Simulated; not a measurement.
# Ni2S2, r2SCAN with spin-orbit coupling: a self-consistent calculation at fixed positions

Program: an electronic-structure code (development build), plane waves with its own PAW datasets. The cell is a known structure type with other elements put in, then strained and with its atoms displaced. It was generated, and needn't be a real material.

## Input

Lengths are in Å, energies in eV and positions fractional. Keys for the starting density, mixing and convergence are left out.

```yaml
crystal:
  lattice:
    - [1.797783, 3.087331, 0.011263]
    - [-1.707942, 3.035461, 0.033613]
    - [-0.032548, 0.037732, 5.082733]
  atoms:
    - { symbol: Ni, position: [0.007116, 0.006847, 0.008812], spin: 2, spin_axis: [-0.0064, 0.00742, 0.99995] }
    - { symbol: Ni, position: [0.991495, 0.006291, 0.49332], spin: -2, spin_axis: [-0.0064, 0.00742, 0.99995] }
    - { symbol: S, position: [0.317723, 0.347182, 0.254412] }
    - { symbol: S, position: [0.661304, 0.660639, 0.741473] }
kpoints:
  mp_grid: { grid: [6, 6, 4], shift: [0.5, 0.5, 0.5] }
magnetization:
  noncollinear: true
  spin_orbit: true
scf:
  occupations: { method: gaussian, width: 0.1213 }
hamiltonian:
  pseudopotentials: { kind: paw_fr }
  xc: r2scan
basis:
  ecutwfc: 500
```

## Result

- Free energy: -13500.3432 eV per cell, -3375.0858 eV per atom (its zero depends on the PAW datasets)
- Energy extrapolated to zero smearing: -13500.3432 eV per cell
- Valence electrons: 48
- k-points at the start of the run: 144
- Spin: spinor wavefunctions
- Total spin moment of the cell: about (0.0, 0.0, 0.0) μB

Electrons near each atom are the smooth valence density's integral over a sphere (radii in Å: Ni 1.38, S 1.32). The spheres may overlap, only waves up to 11 Å⁻¹ are summed, and the values aren't ionic charges. The spin moments are the program's own, under a smooth weight round each atom that overlaps its neighbours', so an atom can show some of a neighbour's spin and they needn't add up to the total.

| Atom | Electrons | Spin moment (x, y, z), μB |
|---|---|---|
| Ni 1 | 17.70 | -0.01, 0.01, 1.10 |
| Ni 2 | 17.80 | 0.01, -0.01, -1.09 |
| S 3 | 5.57 | 0.00, 0.00, 0.00 |
| S 4 | 5.52 | 0.00, 0.00, -0.01 |

Long-wave Fourier components of the smooth valence density, as its integral over the cell times exp(-iG·r), in electrons:

| h k l | d, Å | Re | Im |
|---|---|---|---|
| 0 0 1 | 5.082 | -0.38 | -1.56 |
| 1 0 0 | 3.081 | 24.8 | -0.06 |
| 1 1 0 | 3.060 | 24.7 | -1.12 |
| 0 1 0 | 3.003 | 24.2 | -1.05 |
| 1 1 1 | 2.639 | 3.55 | -2.34 |
| 1 0 -1 | 2.639 | 3.66 | 0.19 |
| 1 0 1 | 2.630 | -3.49 | -2.77 |
| 0 1 1 | 2.607 | -3.27 | -1.25 |
| 1 1 -1 | 2.604 | -3.41 | -0.15 |
| 0 1 -1 | 2.565 | 3.29 | 1.06 |
| 0 0 2 | 2.541 | 21.0 | -0.43 |
| 1 1 2 | 1.970 | 21.0 | -1.01 |
| 1 0 -2 | 1.964 | 21.2 | 0.38 |
| 0 1 2 | 1.958 | 21.3 | -1.13 |

This state isn't known to be the ground state.
